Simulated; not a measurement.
# ZrPd2Si2, a composed functional: a self-consistent calculation at fixed positions

Program: an electronic-structure code (development build), plane waves with its own PAW datasets. The cell is a known structure type with other elements put in, then strained and with its atoms displaced. It was generated, and needn't be a real material.

## Input

Lengths are in Å, energies in eV and positions fractional. Keys for the starting density, mixing and convergence are left out.

```yaml
crystal:
  lattice:
    - [-0.186368, 3.833192, -0.076296]
    - [3.78036, -0.186368, -0.261164]
    - [2.115176, 1.916365, -4.982418]
  atoms:
    - { symbol: Zr, position: [0.044519, 0.048775, 0.004917] }
    - { symbol: Pd, position: [0.734453, 0.291191, 0.488922] }
    - { symbol: Pd, position: [0.266315, 0.751661, 0.480685] }
    - { symbol: Si, position: [0.398732, 0.34748, 0.259239] }
    - { symbol: Si, position: [0.565282, 0.557711, 0.778443] }
kpoints:
  mp_grid: { grid: [5, 5, 4], shift: [0.0, 0.5, 0.0] }
magnetization:
  spin_polarized: false
scf:
  occupations: { method: methfessel_paxton, width: 0.0106 }
  lower_state_search: "off"
hamiltonian:
  pseudopotentials: { kind: paw }
  xc: { exchange: { rpw86: 0.57, rpbe: 0.43 }, correlation: lda }
basis:
  ecutwfc: 420
```

## Result

- Free energy: -19673.8366 eV per cell, -3934.7673 eV per atom (its zero depends on the PAW datasets)
- Energy extrapolated to zero smearing: -19673.8366 eV per cell
- Valence electrons: 56
- k-points at the start of the run: 51
- Spin: not polarised

Electrons near each atom are the smooth valence density's integral over a sphere (radii in Å: Zr 1.40, Pd 1.40, Si 1.40). The spheres may overlap, only waves up to 11 Å⁻¹ are summed, and the values aren't ionic charges.

| Atom | Electrons |
|---|---|
| Zr 1 | 10.40 |
| Pd 2 | 18.19 |
| Pd 3 | 18.27 |
| Si 4 | 5.12 |
| Si 5 | 4.51 |

Long-wave Fourier components of the smooth valence density, as its integral over the cell times exp(-iG·r), in electrons:

| h k l | d, Å | Re | Im |
|---|---|---|---|
| 0 0 1 | 4.776 | -20.7 | -3.18 |
| 0 1 1 | 3.658 | 8.58 | -3.08 |
| 1 0 1 | 3.606 | 6.94 | -2.09 |
| 1 0 0 | 3.485 | 1.25 | -2.31 |
| 0 1 0 | 3.331 | 0.99 | -2.36 |
| 1 -1 0 | 2.819 | -14.0 | -3.13 |
| 0 1 2 | 2.608 | 2.17 | -1.99 |
| 1 1 1 | 2.545 | -15.2 | -1.48 |
| 1 0 2 | 2.506 | 4.53 | -1.92 |
| 1 -1 -1 | 2.502 | 24.2 | 0.99 |
| 0 0 2 | 2.388 | 21.8 | 3.59 |
| 1 0 -1 | 2.388 | 6.88 | -1.20 |
| 1 1 2 | 2.374 | 21.7 | -1.67 |
| 1 -1 1 | 2.359 | 21.9 | 4.17 |

This state isn't known to be the ground state.
